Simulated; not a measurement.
# CuO2Ca2Br2, PBE +U with spin-orbit coupling: a self-consistent calculation at fixed positions

Program: an electronic-structure code (development build), plane waves with its own PAW datasets. The cell is strained, with displaced atoms. It was generated, and needn't be a real material.

## Input

Lengths are in Å, energies in eV and positions fractional. Keys for the starting density, mixing and convergence are left out.

```yaml
crystal:
  lattice:
    - [-0.065364, 3.821452, -2.1e-05]
    - [3.814173, -0.065364, 0.022415]
    - [1.824473, 1.878091, -8.563135]
  atoms:
    - { symbol: Cu, position: [0.99201, 0.992127, 0.001925], spin: 1, spin_axis: [-0.0171, 0.99985, -1.0e-05] }
    - { symbol: O, position: [0.456903, 0.010656, 0.004328] }
    - { symbol: O, position: [0.014782, 0.491433, 0.008738] }
    - { symbol: Ca, position: [0.394546, 0.417776, 0.185856] }
    - { symbol: Ca, position: [0.613171, 0.609495, 0.820788] }
    - { symbol: Br, position: [0.183109, 0.17886, 0.664032] }
    - { symbol: Br, position: [0.864967, 0.808826, 0.325776] }
kpoints:
  mp_grid: { grid: [5, 5, 2], shift: [0.5, 0.5, 0.5] }
magnetization:
  noncollinear: true
  spin_orbit: true
scf:
  occupations: { method: fermi_dirac }
hamiltonian:
  pseudopotentials: { kind: paw_fr }
  xc: pbe
  hubbard:
    projectors: all-electron-ortho-atomic
    sites: [{ species: Cu, l: d, u: 3.74, j: 0.97 }]
basis:
  ecutwfc: 420
```

## Result

- Free energy: -16968.3688 eV per cell, -2424.0527 eV per atom (its zero depends on the PAW datasets)
- Energy extrapolated to zero smearing: -16968.3539 eV per cell
- Valence electrons: 65
- k-points at the start of the run: 50
- Spin: spinor wavefunctions
- Total spin moment of the cell: about (0.0, 0.3, 0.0) μB

Electrons near each atom are the smooth valence density's integral over a sphere (radii in Å: Cu 1.40, O 0.95, Ca 1.40, Br 1.40). The spheres may overlap, only waves up to 11 Å⁻¹ are summed, and the values aren't ionic charges. The spin moments are the program's own, under a smooth weight round each atom that overlaps its neighbours', so an atom can show some of a neighbour's spin and they needn't add up to the total.

| Atom | Electrons | Spin moment (x, y, z), μB |
|---|---|---|
| Cu 1 | 19.60 | 0.00, 0.19, 0.00 |
| O 2 | 5.73 | 0.00, 0.05, 0.00 |
| O 3 | 5.70 | 0.00, 0.05, 0.00 |
| Ca 4 | 8.58 | 0.00, 0.00, 0.00 |
| Ca 5 | 8.49 | 0.00, 0.00, 0.00 |
| Br 6 | 6.14 | 0.00, 0.00, 0.00 |
| Br 7 | 6.19 | 0.00, 0.01, 0.00 |

Eigenvalues of the Hubbard occupation matrices (spin and orbital together):

- Cu 1 3d: 0.69 0.85 0.97 0.98 0.99 0.99 1.00 1.00 1.00 1.00

Long-wave Fourier components of the smooth valence density, as its integral over the cell times exp(-iG·r), in electrons:

| h k l | d, Å | Re | Im |
|---|---|---|---|
| 0 0 1 | 8.574 | 31.3 | -1.06 |
| 0 0 2 | 4.287 | 12.8 | -1.19 |
| 0 1 0 | 3.731 | 8.07 | 1.23 |
| 1 0 0 | 3.729 | 9.99 | -1.44 |
| 1 0 1 | 3.728 | 7.77 | -1.28 |
| 0 1 1 | 3.712 | 9.37 | 1.68 |
| 0 1 -1 | 3.189 | 10.4 | -0.01 |
| 1 0 -1 | 3.176 | 11.7 | 0.52 |
| 1 0 2 | 3.175 | 8.79 | -0.98 |
| 0 1 2 | 3.155 | 9.86 | -0.73 |
| 0 0 3 | 2.858 | 17.5 | -0.42 |
| 1 -1 0 | 2.746 | 20.7 | -1.02 |
| 1 1 1 | 2.653 | 19.7 | -0.76 |
| 1 -1 1 | 2.621 | 7.95 | 0.02 |

This state isn't known to be the ground state.
